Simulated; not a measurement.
# Si6H4Li6, r2SCAN: a self-consistent calculation at fixed positions

Program: an electronic-structure code (development build), plane waves with its own PAW datasets. The cell is a slab in vacuum. It was generated, and needn't be a real material.

## Input

Lengths are in Å, energies in eV and positions fractional. Keys for the starting density, mixing and convergence are left out.

```yaml
crystal:
  lattice:
    - [5.554249, 0.0, 0.0]
    - [0.025485, 5.518595, 0.0]
    - [0.0, 0.0, 21.42682864]
  atoms:
    - { symbol: Si, position: [0.254695, 0.282552, 0.45898961] }
    - { symbol: Si, position: [0.265306, 0.212772, 0.60330107] }
    - { symbol: Si, position: [0.706122, 0.73425, 0.60177502] }
    - { symbol: Si, position: [0.739556, 0.764786, 0.45492474] }
    - { symbol: H, position: [0.019873, 0.016653, 0.40234583] }
    - { symbol: H, position: [0.518346, 0.992894, 0.52873139] }
    - { symbol: H, position: [0.491384, 0.487567, 0.40267481] }
    - { symbol: H, position: [0.014776, 0.54903, 0.53104974] }
    - { symbol: Li, position: [0.999341, 0.015184, 0.53647531] }
    - { symbol: Li, position: [0.514327, 0.976993, 0.39669893] }
    - { symbol: Li, position: [0.495998, 0.522917, 0.54340712] }
    - { symbol: Li, position: [0.034306, 0.488358, 0.40422152] }
    - { symbol: Si, position: [0.277403, 0.757733, 0.46606954] }
    - { symbol: Si, position: [0.750375, 0.240036, 0.60051595] }
    - { symbol: Li, position: [0.733653, 0.283613, 0.45716041] }
    - { symbol: Li, position: [0.255143, 0.758548, 0.6009009] }
kpoints:
  mp_grid: { grid: [3, 3, 1], shift: [0.5, 0.5, 0.0] }
magnetization:
  spin_polarized: false
scf:
  occupations: { method: gaussian, width: 0.1736 }
  lower_state_search: "off"
hamiltonian:
  pseudopotentials: { kind: paw }
  xc: r2scan
efield:
  axis: 3
  dipole_correction: true
basis:
  ecutwfc: 500
```

## Result

- Free energy: -5116.2514 eV per cell, -319.7657 eV per atom (its zero depends on the PAW datasets)
- Energy extrapolated to zero smearing: -5116.2062 eV per cell
- Valence electrons: 46
- k-points at the start of the run: 5
- Spin: not polarised

Electrons near each atom are the smooth valence density's integral over a sphere (radii in Å: Si 1.40, H 0.66, Li 1.40). The spheres may overlap, only waves up to 11 Å⁻¹ are summed, and the values aren't ionic charges.

| Atom | Electrons |
|---|---|
| Si 1 | 3.20 |
| Si 2 | 2.97 |
| Si 3 | 3.01 |
| Si 4 | 3.19 |
| H 5 | 0.51 |
| H 6 | 0.50 |
| H 7 | 0.54 |
| H 8 | 0.50 |
| Li 9 | 3.24 |
| Li 10 | 3.04 |
| Li 11 | 3.54 |
| Li 12 | 3.14 |
| Si 13 | 3.23 |
| Si 14 | 2.97 |
| Li 15 | 2.80 |
| Li 16 | 2.80 |

Long-wave Fourier components of the smooth valence density, as the integral over the cell of the density times exp(-iG·r), in electrons:

| h k l | d, Å | Re | Im |
|---|---|---|---|
| 0 0 1 | 21.427 | -40.1 | 2.33 |
| 0 0 2 | 10.713 | 25.2 | -2.66 |
| 0 0 3 | 7.142 | -8.22 | 0.71 |
| 1 0 0 | 5.554 | -2.11 | -0.59 |
| 0 1 0 | 5.519 | -0.05 | 0.62 |
| 1 0 1 | 5.377 | 1.57 | 0.19 |
| 1 0 -1 | 5.377 | 1.90 | 0.98 |
| 0 0 4 | 5.357 | -4.54 | 1.96 |
| 0 1 1 | 5.344 | 0.26 | -0.28 |
| 0 1 -1 | 5.344 | 0.11 | -1.05 |
| 1 0 2 | 4.931 | -0.73 | 0.10 |
| 1 0 -2 | 4.931 | -0.92 | -1.08 |
| 0 1 2 | 4.906 | -0.38 | 0.01 |
| 0 1 -2 | 4.906 | -0.62 | 1.35 |

This state isn't known to be the ground state.
